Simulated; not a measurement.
# C2ONH5F2, a composed functional: a self-consistent calculation at fixed positions

Program: an electronic-structure code (development build), plane waves with its own PAW datasets. The system is an isolated atom, molecule or cluster in a periodic box.

## Input

Lengths are in Å, energies in eV and positions fractional. Keys for the starting density, mixing and convergence are left out.

```yaml
crystal:
  lattice:
    - [13.749801, 0.0, 0.0]
    - [0.0, 15.440447, 0.0]
    - [0.0, 0.0, 13.261376]
  atoms:
    - { symbol: C, position: [0.564472371, 0.413500025, 0.519551663] }
    - { symbol: O, position: [0.466226055, 0.441705423, 0.503630235] }
    - { symbol: "N", position: [0.456020965, 0.524772711, 0.553473612] }
    - { symbol: C, position: [0.484139212, 0.59357456, 0.47742454] }
    - { symbol: H, position: [0.572622807, 0.400743415, 0.595201567] }
    - { symbol: F, position: [0.579340047, 0.347670272, 0.471361605] }
    - { symbol: H, position: [0.609580941, 0.452734663, 0.505790732] }
    - { symbol: H, position: [0.390419059, 0.528767305, 0.56805381] }
    - { symbol: F, position: [0.411369033, 0.596254216, 0.404798433] }
    - { symbol: H, position: [0.541481569, 0.574471887, 0.443282855] }
    - { symbol: H, position: [0.48649379, 0.652329728, 0.512279262] }
kpoints:
  mp_grid: { grid: [1, 1, 1], shift: [0.0, 0.0, 0.0] }
magnetization:
  spin_polarized: false
scf:
  occupations: { method: fixed }
  lower_state_search: "off"
hamiltonian:
  pseudopotentials: { kind: paw }
  xc: { exchange: r2scan, correlation: pbesol }
basis:
  ecutwfc: 500
```

## Result

- Free energy: -3158.6962 eV per cell, -287.1542 eV per atom (its zero depends on the PAW datasets)
- Valence electrons: 38
- k-points at the start of the run: 1
- Spin: not polarised

Electrons near each atom are the smooth valence density's integral over a sphere (radii in Å: C 1.06, O 0.95, N 1.02, H 0.66, F 0.96). The spheres may overlap, only waves up to 11 Å⁻¹ are summed, and the values aren't ionic charges.

| Atom | Electrons |
|---|---|
| C 1 | 6.03 |
| O 2 | 5.93 |
| N 3 | 5.51 |
| C 4 | 5.05 |
| H 5 | 1.01 |
| F 6 | 7.07 |
| H 7 | 1.23 |
| H 8 | 1.17 |
| F 9 | 6.87 |
| H 10 | 1.09 |
| H 11 | 0.99 |

Long-wave Fourier components of the smooth valence density, as its integral over the cell times exp(-iG·r), in electrons:

| h k l | d, Å | Re | Im |
|---|---|---|---|
| 0 1 0 | 15.440 | -30.8 | -2.48 |
| 1 0 0 | 13.750 | -34.2 | -1.31 |
| 0 0 1 | 13.261 | -35.2 | -2.85 |
| 1 1 0 | 10.268 | 33.8 | 4.30 |
| 1 -1 0 | 10.268 | 21.9 | 0.05 |
| 0 1 1 | 10.060 | 30.4 | 4.74 |
| 0 1 -1 | 10.060 | 26.6 | 1.36 |
| 1 0 1 | 9.545 | 30.5 | 2.95 |
| 1 0 -1 | 9.545 | 33.0 | -1.61 |
| 1 1 1 | 8.119 | -31.7 | -6.85 |
| 1 1 -1 | 8.119 | -30.7 | -1.58 |
| 1 -1 1 | 8.119 | -17.7 | 1.04 |
| 1 -1 -1 | 8.119 | -23.0 | 0.97 |
| 0 2 0 | 7.720 | 14.1 | 1.80 |

This state isn't known to be the ground state.
